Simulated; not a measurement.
# KAg2PS4, r2SCAN: a self-consistent calculation at fixed positions

Program: an electronic-structure code (development build), plane waves with its own PAW datasets. The cell is disordered. It was generated, and needn't be a real material.

## Input

Lengths are in Å, energies in eV and positions fractional. Keys for the starting density, mixing and convergence are left out.

```yaml
crystal:
  lattice:
    - [6.284097, 0.266503, -0.514766]
    - [-1.494316, 5.230873, -0.196124]
    - [0.695355, -0.402909, 5.982183]
  atoms:
    - { symbol: K, position: [0.566483, 0.244896, 0.775511] }
    - { symbol: Ag, position: [0.223886, 0.305221, 0.240678] }
    - { symbol: Ag, position: [0.936833, 0.794601, 0.015233] }
    - { symbol: P, position: [0.052601, 0.082771, 0.633377] }
    - { symbol: S, position: [0.01729, 0.593064, 0.570172] }
    - { symbol: S, position: [0.662873, 0.576474, 0.358161] }
    - { symbol: S, position: [0.40519, 0.73875, 0.02144] }
    - { symbol: S, position: [0.675863, 0.101258, 0.25652] }
kpoints:
  mp_grid: { grid: [3, 4, 3], shift: [0.0, 0.0, 0.0] }
magnetization:
  spin_polarized: false
scf:
  occupations: { method: tetrahedron }
  lower_state_search: "off"
hamiltonian:
  pseudopotentials: { kind: paw }
  xc: r2scan
basis:
  ecutwfc: 500
```

## Result

- Free energy: -21130.0226 eV per cell, -2641.2528 eV per atom (its zero depends on the PAW datasets)
- Valence electrons: 76
- k-points at the start of the run: 19
- Spin: not polarised

Electrons near each atom are the smooth valence density's integral over a sphere (radii in Å: K 1.40, Ag 1.40, P 1.39, S 1.32). The spheres may overlap, only waves up to 11 Å⁻¹ are summed, and the values aren't ionic charges.

| Atom | Electrons |
|---|---|
| K 1 | 7.85 |
| Ag 2 | 17.81 |
| Ag 3 | 17.81 |
| P 4 | 3.96 |
| S 5 | 5.03 |
| S 6 | 4.97 |
| S 7 | 5.02 |
| S 8 | 4.98 |

Long-wave Fourier components of the smooth valence density, as the integral over the cell of the density times exp(-iG·r), in electrons:

| h k l | d, Å | Re | Im |
|---|---|---|---|
| 1 0 0 | 6.142 | 11.3 | -3.20 |
| 0 0 1 | 5.984 | 13.7 | -15.4 |
| 0 1 0 | 5.255 | -2.15 | -2.00 |
| 1 -1 0 | 4.536 | 17.7 | -8.45 |
| 1 0 1 | 4.288 | -4.47 | -0.15 |
| 1 0 -1 | 4.284 | 16.5 | 4.22 |
| 0 1 -1 | 4.225 | 13.7 | 9.55 |
| 1 -1 1 | 3.825 | 19.3 | -21.0 |
| 0 1 1 | 3.720 | -0.15 | 18.4 |
| 1 1 0 | 3.607 | -11.4 | 19.6 |
| 1 -1 -1 | 3.436 | -4.61 | 7.39 |
| 1 1 -1 | 3.216 | 1.44 | -1.50 |
| 2 0 0 | 3.071 | 2.37 | -2.33 |
| 0 0 2 | 2.992 | -4.00 | -3.86 |

This state isn't known to be the ground state.
